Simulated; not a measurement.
# Hg3S8Ge2K2, r2SCAN: a self-consistent calculation at fixed positions

Program: an electronic-structure code (development build), plane waves with its own PAW datasets. The cell is a crystal's, with a point defect. It was generated, and needn't be a real material.

## Input

Lengths are in Å, energies in eV and positions fractional. Keys for the starting density, mixing and convergence are left out.

```yaml
crystal:
  lattice:
    - [4.602437, 4.015257, -0.00591]
    - [4.603615, -4.016608, 0.019882]
    - [0.73557, 0.029604, -9.28147]
  atoms:
    - { symbol: Hg, position: [0.639729, 0.368755, 0.511721] }
    - { symbol: S, position: [0.14172, 0.846172, 0.50818] }
    - { symbol: Hg, position: [0.481301, 0.531651, 0.999417] }
    - { symbol: Ge, position: [0.10353, 0.422597, 0.272678] }
    - { symbol: Ge, position: [0.556891, 0.885001, 0.728554] }
    - { symbol: S, position: [0.225165, 0.274863, 0.451655] }
    - { symbol: S, position: [0.744497, 0.778168, 0.538354] }
    - { symbol: S, position: [0.250897, 0.26753, 0.073048] }
    - { symbol: S, position: [0.710347, 0.757017, 0.92536] }
    - { symbol: S, position: [0.769064, 0.387363, 0.260834] }
    - { symbol: Hg, position: [0.608465, 0.247494, 0.74159] }
    - { symbol: S, position: [0.14916, 0.764623, 0.260102] }
    - { symbol: S, position: [0.247748, 0.855368, 0.745063] }
    - { symbol: K, position: [0.633649, 0.956069, 0.226648] }
    - { symbol: K, position: [0.060318, 0.379602, 0.766252] }
kpoints:
  mp_grid: { grid: [3, 3, 2], shift: [0.0, 0.0, 0.5] }
magnetization:
  spin_polarized: false
scf:
  occupations: { method: fermi_dirac }
  lower_state_search: "off"
hamiltonian:
  pseudopotentials: { kind: paw }
  xc: r2scan
total_charge: 1
basis:
  ecutwfc: 500
```

## Result

- Free energy: -60428.5619 eV per cell, -4028.5708 eV per atom (its zero depends on the PAW datasets)
- Energy extrapolated to zero smearing: -60428.4953 eV per cell
- Valence electrons: 153
- k-points at the start of the run: 9
- Spin: not polarised

Electrons near each atom are the smooth valence density's integral over a sphere (radii in Å: Hg 1.40, S 1.32, Ge 1.40, K 1.40). The spheres may overlap, only waves up to 11 Å⁻¹ are summed, and the values aren't ionic charges.

| Atom | Electrons |
|---|---|
| Hg 1 | 18.92 |
| S 2 | 5.06 |
| Hg 3 | 18.85 |
| Ge 4 | 13.93 |
| Ge 5 | 14.09 |
| S 6 | 5.52 |
| S 7 | 5.34 |
| S 8 | 5.43 |
| S 9 | 5.63 |
| S 10 | 5.53 |
| Hg 11 | 19.03 |
| S 12 | 5.37 |
| S 13 | 5.67 |
| K 14 | 7.86 |
| K 15 | 7.84 |

Long-wave Fourier components of the smooth valence density, as its integral over the cell times exp(-iG·r), in electrons:

| h k l | d, Å | Re | Im |
|---|---|---|---|
| 0 0 1 | 9.282 | -9.69 | 14.7 |
| 0 1 0 | 6.047 | -26.4 | -18.0 |
| 1 0 0 | 6.042 | -36.0 | 14.2 |
| 1 0 1 | 5.198 | -25.5 | -38.2 |
| 0 1 1 | 5.177 | -4.76 | 25.7 |
| 0 1 -1 | 4.963 | -9.08 | -1.33 |
| 1 0 -1 | 4.939 | 6.16 | 15.6 |
| 0 0 2 | 4.641 | -15.4 | -3.50 |
| 1 1 0 | 4.589 | 4.45 | 5.93 |
| 1 1 1 | 4.247 | -1.69 | 7.19 |
| 1 -1 0 | 4.016 | -7.57 | 1.61 |
| 1 1 -1 | 3.993 | -3.59 | -9.96 |
| 1 0 2 | 3.784 | -8.33 | 10.5 |
| 0 1 2 | 3.767 | -22.5 | -0.81 |

This state isn't known to be the ground state.
